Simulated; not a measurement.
# Cu2HgSnS4, PBE: a self-consistent calculation at fixed positions

Program: an electronic-structure code (development build), plane waves with its own PAW datasets. The cell is a known structure type with other elements put in, at an estimated volume. It was generated, and needn't be a real material.

## Input

Lengths are in Å, energies in eV and positions fractional. Keys for the starting density, mixing and convergence are left out.

```yaml
crystal:
  lattice:
    - [0.0, 5.550858, 0.0]
    - [5.550858, 0.0, 0.0]
    - [2.775429, 2.775429, -5.541257]
  atoms:
    - { symbol: Cu, position: [0.0, 0.0, 0.0] }
    - { symbol: Cu, position: [0.75, 0.25, 0.5] }
    - { symbol: Hg, position: [0.25, 0.75, 0.5] }
    - { symbol: Sn, position: [0.5, 0.5, 0.0] }
    - { symbol: S, position: [0.37161, 0.88441, 0.74358] }
    - { symbol: S, position: [0.11559, 0.11519, 0.25642] }
    - { symbol: S, position: [0.88481, 0.37201, 0.74358] }
    - { symbol: S, position: [0.62799, 0.62839, 0.25642] }
kpoints:
  mp_grid: { grid: [4, 4, 3], shift: [0.5, 0.5, 0.0] }
magnetization:
  spin_polarized: false
scf:
  occupations: { method: methfessel_paxton, width: 0.0207 }
  lower_state_search: "off"
hamiltonian:
  pseudopotentials: { kind: paw }
  xc: pbe
basis:
  ecutwfc: 420
```

## Result

- Free energy: -36697.8687 eV per cell, -4587.2336 eV per atom (its zero depends on the PAW datasets)
- Energy extrapolated to zero smearing: -36697.8687 eV per cell
- Valence electrons: 96
- k-points at the start of the run: 24
- Spin: not polarised

Electrons near each atom are the smooth valence density's integral over a sphere (radii in Å: Cu 1.40, Hg 1.40, Sn 1.40, S 1.32). The spheres may overlap, only waves up to 11 Å⁻¹ are summed, and the values aren't ionic charges.

| Atom | Electrons |
|---|---|
| Cu 1 | 18.51 |
| Cu 2 | 18.51 |
| Hg 3 | 18.90 |
| Sn 4 | 12.29 |
| S 5 | 5.45 |
| S 6 | 5.45 |
| S 7 | 5.45 |
| S 8 | 5.45 |

Long-wave Fourier components of the smooth valence density, as its integral over the cell times exp(-iG·r), in electrons:

| h k l | d, Å | Re | Im |
|---|---|---|---|
| 0 0 1 | 5.541 | -6.39 | 0.00 |
| 0 1 0 | 4.963 | 6.57 | -0.53 |
| 1 0 0 | 4.963 | 6.57 | 0.53 |
| 0 1 1 | 4.963 | 6.57 | 0.53 |
| 1 0 1 | 4.963 | 6.57 | -0.53 |
| 1 1 1 | 3.925 | -5.18 | 0.00 |
| 1 -1 0 | 3.925 | -5.18 | 0.00 |
| 1 1 0 | 3.203 | 51.6 | -11.6 |
| 1 -1 1 | 3.203 | 51.6 | -11.6 |
| 1 -1 -1 | 3.203 | 51.6 | 11.6 |
| 1 1 2 | 3.203 | 51.6 | 11.6 |
| 0 1 -1 | 3.075 | 6.24 | 2.04 |
| 1 0 -1 | 3.075 | 6.24 | -2.04 |
| 0 1 2 | 3.075 | 6.24 | -2.04 |

This state isn't known to be the ground state.
